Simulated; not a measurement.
# Tm4InBi4Al2, r2SCAN: a self-consistent calculation at fixed positions

Program: an electronic-structure code (development build), plane waves with its own PAW datasets. The cell is a known structure type with other elements put in, then strained and with its atoms displaced. It was generated, and needn't be a real material.

## Input

Lengths are in Å, energies in eV and positions fractional. Keys for the starting density, mixing and convergence are left out.

```yaml
crystal:
  lattice:
    - [-0.029575, 4.600091, 0.029071]
    - [8.510055, -2.354075, -0.060298]
    - [2.499062, -0.061502, -7.379631]
  atoms:
    - { symbol: Tm, position: [0.409128, 0.810864, 0.403773] }
    - { symbol: Tm, position: [0.616922, 0.168535, 0.611206] }
    - { symbol: Tm, position: [0.360471, 0.708022, 0.918672] }
    - { symbol: Tm, position: [0.619039, 0.306644, 0.073526] }
    - { symbol: In, position: [0.038329, 0.005057, 0.977665] }
    - { symbol: Bi, position: [0.201072, 0.398859, 0.718524] }
    - { symbol: Bi, position: [0.818059, 0.611441, 0.2871] }
    - { symbol: Bi, position: [0.084594, 0.129519, 0.306439] }
    - { symbol: Bi, position: [0.943981, 0.880811, 0.66254] }
    - { symbol: Al, position: [0.223526, 0.433051, 0.353433] }
    - { symbol: Al, position: [0.786289, 0.556818, 0.646098] }
kpoints:
  mp_grid: { grid: [4, 3, 3], shift: [0.0, 0.0, 0.0] }
magnetization:
  spin_polarized: false
scf:
  occupations: { method: fermi_dirac }
  lower_state_search: standard
hamiltonian:
  pseudopotentials: { kind: paw }
  xc: r2scan
basis:
  ecutwfc: 500
```

## Result

- Free energy: -108028.0364 eV per cell, -9820.7306 eV per atom (its zero depends on the PAW datasets)
- Energy extrapolated to zero smearing: -108027.4243 eV per cell
- Valence electrons: 171
- k-points at the start of the run: 19
- Spin: not polarised

Electrons near each atom are the smooth valence density's integral over a sphere (radii in Å: Tm 1.40, In 1.40, Bi 1.40, Al 1.40). The spheres may overlap, only waves up to 11 Å⁻¹ are summed, and the values aren't ionic charges.

| Atom | Electrons |
|---|---|
| Tm 1 | 20.91 |
| Tm 2 | 20.86 |
| Tm 3 | 20.84 |
| Tm 4 | 20.88 |
| In 5 | 11.45 |
| Bi 6 | 13.11 |
| Bi 7 | 13.10 |
| Bi 8 | 13.11 |
| Bi 9 | 13.17 |
| Al 10 | 2.13 |
| Al 11 | 2.23 |

Long-wave Fourier components of the smooth valence density, as its integral over the cell times exp(-iG·r), in electrons:

| h k l | d, Å | Re | Im |
|---|---|---|---|
| 0 1 0 | 8.031 | 10.9 | 1.35 |
| 0 0 1 | 7.366 | -4.58 | 3.11 |
| 0 1 1 | 6.605 | -13.3 | -0.52 |
| 0 1 -1 | 4.717 | -17.1 | -6.80 |
| 1 -1 0 | 4.431 | -14.0 | -0.54 |
| 1 0 0 | 4.412 | -18.0 | -3.82 |
| 0 2 1 | 4.137 | -10.7 | 5.94 |
| 0 2 0 | 4.016 | -36.0 | -1.04 |
| 1 -1 -1 | 3.980 | 25.1 | -2.59 |
| 1 0 1 | 3.922 | 7.89 | -4.37 |
| 0 1 2 | 3.857 | -39.6 | 2.76 |
| 0 0 2 | 3.683 | 7.79 | 0.86 |
| 1 0 -1 | 3.662 | -7.70 | -5.04 |
| 1 -1 1 | 3.637 | -6.17 | -10.5 |

This state isn't known to be the ground state.
